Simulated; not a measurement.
# B2Pd, PBE with spin-orbit coupling: a self-consistent calculation at fixed positions

Program: an electronic-structure code (development build), plane waves with its own PAW datasets. The cell is a known structure type with other elements put in, at an estimated volume. It was generated, and needn't be a real material.

## Input

Lengths are in Å, energies in eV and positions fractional. Keys for the starting density, mixing and convergence are left out.

```yaml
crystal:
  lattice:
    - [2.971413, 0.0, 0.0]
    - [-1.485707, 2.573319, 0.0]
    - [0.0, 0.0, 3.331011]
  atoms:
    - { symbol: B, position: [0.3333, 0.6667, 0.5] }
    - { symbol: B, position: [0.6666, 0.3333, 0.5] }
    - { symbol: Pd, position: [0.0, 0.0, 0.0] }
kpoints:
  mp_grid: { grid: [7, 7, 5], shift: [0.0, 0.0, 0.5] }
magnetization:
  noncollinear: true
  spin_orbit: true
scf:
  occupations: { method: fermi_dirac, width: 0.1053 }
hamiltonian:
  pseudopotentials: { kind: paw_fr }
  xc: pbe
basis:
  ecutwfc: 420
```

## Result

- Free energy: -7285.5538 eV per cell, -2428.5179 eV per atom (its zero depends on the PAW datasets)
- Energy extrapolated to zero smearing: -7285.5185 eV per cell
- Valence electrons: 24
- k-points at the start of the run: 48
- Spin: spinor wavefunctions, with every site's spin moment under 0.01 μB

Electrons near each atom are the smooth valence density's integral over a sphere (radii in Å: B 1.15, Pd 1.40). The spheres may overlap, only waves up to 11 Å⁻¹ are summed, and the values aren't ionic charges.

| Atom | Electrons |
|---|---|
| B 1 | 3.44 |
| B 2 | 3.44 |
| Pd 3 | 17.66 |

Long-wave Fourier components of the smooth valence density, as its integral over the cell times exp(-iG·r), in electrons:

| h k l | d, Å | Re | Im |
|---|---|---|---|
| 0 0 1 | 3.331 | 9.22 | 0.00 |
| 1 0 0 | 2.573 | 9.06 | 0.00 |
| 1 -1 0 | 2.573 | 9.06 | 0.00 |
| 0 1 0 | 2.573 | 9.06 | 0.00 |
| 1 0 1 | 2.036 | 8.18 | 0.00 |
| 1 0 -1 | 2.036 | 8.18 | 0.00 |
| 1 -1 1 | 2.036 | 8.18 | 0.00 |
| 1 -1 -1 | 2.036 | 8.18 | 0.00 |
| 0 1 1 | 2.036 | 8.18 | 0.00 |
| 0 1 -1 | 2.036 | 8.18 | 0.00 |
| 0 0 2 | 1.665 | 6.00 | 0.00 |
| 2 -1 0 | 1.486 | 4.10 | 0.00 |
| 1 1 0 | 1.486 | 4.10 | 0.00 |
| 1 -2 0 | 1.486 | 4.10 | 0.00 |

This state isn't known to be the ground state.
